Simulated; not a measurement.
# Pd4Si4Tm2, PBE: a self-consistent calculation at fixed positions

Program: an electronic-structure code (development build), plane waves with its own PAW datasets. The cell is a known structure type with other elements put in, at an estimated volume. It was generated, and needn't be a real material.

## Input

Lengths are in Å, energies in eV and positions fractional. Keys for the starting density, mixing and convergence are left out.

```yaml
crystal:
  lattice:
    - [4.05885361, 4.05885361, 0.0]
    - [-4.05885361, 4.05885361, 0.0]
    - [2.0294273, 2.0294273, -4.85697819]
  atoms:
    - { symbol: Pd, position: [0.0, 0.75, 0.5], spin: 1.0 }
    - { symbol: Pd, position: [0.5, 0.25, 0.5], spin: 1.0 }
    - { symbol: Pd, position: [0.0, 0.25, 0.5], spin: 1.0 }
    - { symbol: Pd, position: [0.5, 0.75, 0.5], spin: 1.0 }
    - { symbol: Si, position: [0.37, 0.0, 0.26] }
    - { symbol: Si, position: [0.87, 0.5, 0.26] }
    - { symbol: Si, position: [0.13, 0.5, 0.74] }
    - { symbol: Si, position: [0.63, 0.0, 0.74] }
    - { symbol: Tm, position: [0.0, 0.0, 0.0], spin: 2.0 }
    - { symbol: Tm, position: [0.5, 0.5, 0.0], spin: 2.0 }
kpoints:
  mp_grid: { grid: [4, 3, 4], shift: [0.0, 0.5, 0.0] }
magnetization:
  spin_polarized: true
scf:
  occupations: { method: cold, width: 0.0354 }
hamiltonian:
  pseudopotentials: { kind: paw }
  xc: pbe
basis:
  ecutwfc: 420
```

## Result

- Free energy: -56265.0298 eV per cell, -5626.5030 eV per atom (its zero depends on the PAW datasets)
- Energy extrapolated to zero smearing: -56265.0297 eV per cell
- Valence electrons: 134
- k-points at the start of the run: 26 (the crystal's symmetry wasn't imposed)
- Spin: collinear
- Total spin moment of the cell: about 3.2 μB

Electrons near each atom are the smooth valence density's integral over a sphere (radii in Å: Pd 1.40, Si 1.40, Tm 1.40). The spheres may overlap, only waves up to 11 Å⁻¹ are summed, and the values aren't ionic charges. The spin moments are the program's own, from other spheres that don't overlap.

| Atom | Electrons | Spin moment, μB |
|---|---|---|
| Pd 1 | 17.82 | 0.03 |
| Pd 2 | 17.82 | 0.03 |
| Pd 3 | 17.82 | 0.03 |
| Pd 4 | 17.82 | 0.03 |
| Si 5 | 4.00 | 0.01 |
| Si 6 | 4.00 | 0.01 |
| Si 7 | 4.00 | 0.01 |
| Si 8 | 4.00 | 0.01 |
| Tm 9 | 20.82 | 1.46 |
| Tm 10 | 20.82 | 1.47 |

Long-wave Fourier components of the smooth valence density, as its integral over the cell times exp(-iG·r), in electrons:

| h k l | d, Å | Re | Im |
|---|---|---|---|
| 0 0 1 | 4.857 | -22.1 | 0.00 |
| 1 1 1 | 3.745 | 30.3 | 0.00 |
| 1 -1 1 | 3.745 | 30.3 | 0.00 |
| 1 1 0 | 3.745 | 30.3 | 0.00 |
| 1 -1 0 | 3.745 | 30.3 | 0.00 |
| 0 2 0 | 2.870 | -10.6 | 0.00 |
| 2 0 1 | 2.870 | -10.6 | 0.00 |
| 1 1 2 | 2.531 | 30.0 | 0.00 |
| 1 -1 2 | 2.531 | 30.0 | 0.00 |
| 1 1 -1 | 2.531 | 29.9 | 0.00 |
| 1 -1 -1 | 2.531 | 29.9 | 0.00 |
| 2 0 2 | 2.471 | 66.3 | 0.00 |
| 0 2 1 | 2.471 | 66.3 | 0.00 |
| 0 2 -1 | 2.471 | 66.3 | 0.00 |

This state isn't known to be the ground state. An open f shell has many self-consistent states, and a run often ends in a higher one.
